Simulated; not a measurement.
# NiO2Tb2, a composed functional: a self-consistent calculation at fixed positions

Program: an electronic-structure code (development build), plane waves with its own PAW datasets. The cell is a known structure type with other elements put in, at an estimated volume. It was generated, and needn't be a real material.

## Input

Lengths are in Å, energies in eV and positions fractional. Keys for the starting density, mixing and convergence are left out.

```yaml
crystal:
  lattice:
    - [0.0, 3.555806, 0.0]
    - [3.555806, 0.0, 0.0]
    - [1.777903, 1.777903, -5.625375]
  atoms:
    - { symbol: Ni, position: [0.0, 0.0, 0.0] }
    - { symbol: O, position: [0.25, 0.75, 0.5] }
    - { symbol: O, position: [0.75, 0.25, 0.5] }
    - { symbol: Tb, position: [0.33969, 0.33969, 0.32062] }
    - { symbol: Tb, position: [0.66031, 0.66031, 0.67938] }
kpoints:
  mp_grid: { grid: [5, 5, 3], shift: [0.5, 0.5, 0.5] }
magnetization:
  spin_polarized: false
scf:
  occupations: { method: fermi_dirac, width: 0.1381 }
  lower_state_search: "off"
hamiltonian:
  pseudopotentials: { kind: paw }
  xc:
    exchange: { pbe: { weight: 1.0, kappa: 0.848, mu: 0.254 } }
    correlation: { pbe: { weight: 1.0, beta: 0.0425 } }
basis:
  ecutwfc: 420
```

## Result

- Free energy: -26999.5763 eV per cell, -5399.9153 eV per atom (its zero depends on the PAW datasets)
- Energy extrapolated to zero smearing: -26998.5807 eV per cell
- Valence electrons: 68
- k-points at the start of the run: 24
- Spin: not polarised

Electrons near each atom are the smooth valence density's integral over a sphere (radii in Å: Ni 1.38, O 0.95, Tb 1.40). The spheres may overlap, only waves up to 11 Å⁻¹ are summed, and the values aren't ionic charges.

| Atom | Electrons |
|---|---|
| Ni 1 | 17.33 |
| O 2 | 5.98 |
| O 3 | 5.98 |
| Tb 4 | 17.67 |
| Tb 5 | 17.67 |

Long-wave Fourier components of the smooth valence density, as its integral over the cell times exp(-iG·r), in electrons:

| h k l | d, Å | Re | Im |
|---|---|---|---|
| 0 0 1 | 5.625 | -8.40 | 0.00 |
| 0 1 0 | 3.390 | 0.81 | 0.00 |
| 0 1 1 | 3.390 | 0.81 | 0.00 |
| 1 0 0 | 3.390 | 0.81 | 0.00 |
| 1 0 1 | 3.390 | 0.81 | 0.00 |
| 0 0 2 | 2.813 | 7.88 | 0.00 |
| 0 1 2 | 2.580 | 33.0 | 0.00 |
| 0 1 -1 | 2.580 | 33.0 | 0.00 |
| 1 0 2 | 2.580 | 33.0 | 0.00 |
| 1 0 -1 | 2.580 | 33.0 | 0.00 |
| 1 1 1 | 2.514 | 24.4 | 0.00 |
| 1 -1 0 | 2.514 | 24.4 | 0.00 |
| 1 1 0 | 2.296 | 11.1 | 0.00 |
| 1 -1 1 | 2.296 | 11.1 | 0.00 |

This state isn't known to be the ground state.
